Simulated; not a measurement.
# Cl8Bi2PdHg2, r2SCAN: a self-consistent calculation at fixed positions

Program: an electronic-structure code (development build), plane waves with its own PAW datasets. The cell is a known structure type with other elements put in, then strained and with its atoms displaced. It was generated, and needn't be a real material.

## Input

Lengths are in Å, energies in eV and positions fractional. Keys for the starting density, mixing and convergence are left out.

```yaml
crystal:
  lattice:
    - [5.724746, 3.376307, -0.25618]
    - [5.746826, -3.413582, -0.276586]
    - [3.690325, -0.038501, -9.548654]
  atoms:
    - { symbol: Cl, position: [0.913861, 0.922091, 0.694188] }
    - { symbol: Cl, position: [0.07813, 0.087972, 0.305932] }
    - { symbol: Bi, position: [0.399838, 0.401059, 0.833992] }
    - { symbol: Bi, position: [0.603761, 0.600218, 0.162189] }
    - { symbol: Pd, position: [0.998845, 0.994099, 0.004874] }
    - { symbol: Cl, position: [0.347687, 0.358223, 0.496567] }
    - { symbol: Cl, position: [0.654963, 0.650211, 0.503125] }
    - { symbol: Hg, position: [0.126303, 0.136603, 0.604598] }
    - { symbol: Hg, position: [0.872826, 0.865362, 0.402241] }
    - { symbol: Cl, position: [0.896136, 0.365475, 0.874548] }
    - { symbol: Cl, position: [0.632936, 0.09797, 0.131111] }
    - { symbol: Cl, position: [0.097371, 0.628838, 0.12974] }
    - { symbol: Cl, position: [0.380447, 0.892278, 0.870529] }
kpoints:
  mp_grid: { grid: [3, 3, 2], shift: [0.0, 0.0, 0.0] }
magnetization:
  spin_polarized: false
scf:
  occupations: { method: fermi_dirac, width: 0.0381 }
  lower_state_search: "off"
hamiltonian:
  pseudopotentials: { kind: paw }
  xc: r2scan
basis:
  ecutwfc: 500
```

## Result

- Free energy: -68136.3665 eV per cell, -5241.2590 eV per atom (its zero depends on the PAW datasets)
- Energy extrapolated to zero smearing: -68136.3301 eV per cell
- Valence electrons: 144
- k-points at the start of the run: 10
- Spin: not polarised

Electrons near each atom are the smooth valence density's integral over a sphere (radii in Å: Cl 1.28, Bi 1.40, Pd 1.40, Hg 1.40). The spheres may overlap, only waves up to 11 Å⁻¹ are summed, and the values aren't ionic charges.

| Atom | Electrons |
|---|---|
| Cl 1 | 6.26 |
| Cl 2 | 6.25 |
| Bi 3 | 12.51 |
| Bi 4 | 12.51 |
| Pd 5 | 17.63 |
| Cl 6 | 6.20 |
| Cl 7 | 6.24 |
| Hg 8 | 18.62 |
| Hg 9 | 18.65 |
| Cl 10 | 6.24 |
| Cl 11 | 6.26 |
| Cl 12 | 6.27 |
| Cl 13 | 6.20 |

Long-wave Fourier components of the smooth valence density, as its integral over the cell times exp(-iG·r), in electrons:

| h k l | d, Å | Re | Im |
|---|---|---|---|
| 0 0 1 | 9.367 | 1.36 | 0.12 |
| 0 1 0 | 5.713 | 23.2 | 0.53 |
| 1 0 0 | 5.693 | 25.1 | 1.23 |
| 1 1 1 | 5.659 | 29.1 | -0.28 |
| 0 1 1 | 5.450 | 14.6 | 0.32 |
| 1 0 1 | 5.405 | 12.8 | -0.54 |
| 1 1 0 | 5.254 | 19.3 | 0.64 |
| 0 0 2 | 4.684 | 15.3 | -1.51 |
| 1 1 2 | 4.516 | -18.9 | 1.00 |
| 1 0 -1 | 4.460 | -28.8 | 0.97 |
| 0 1 -1 | 4.454 | -27.9 | 0.64 |
| 0 1 2 | 4.100 | 8.46 | 0.84 |
| 1 0 2 | 4.069 | 10.7 | -0.33 |
| 1 1 -1 | 3.952 | 10.7 | -0.25 |

This state isn't known to be the ground state.
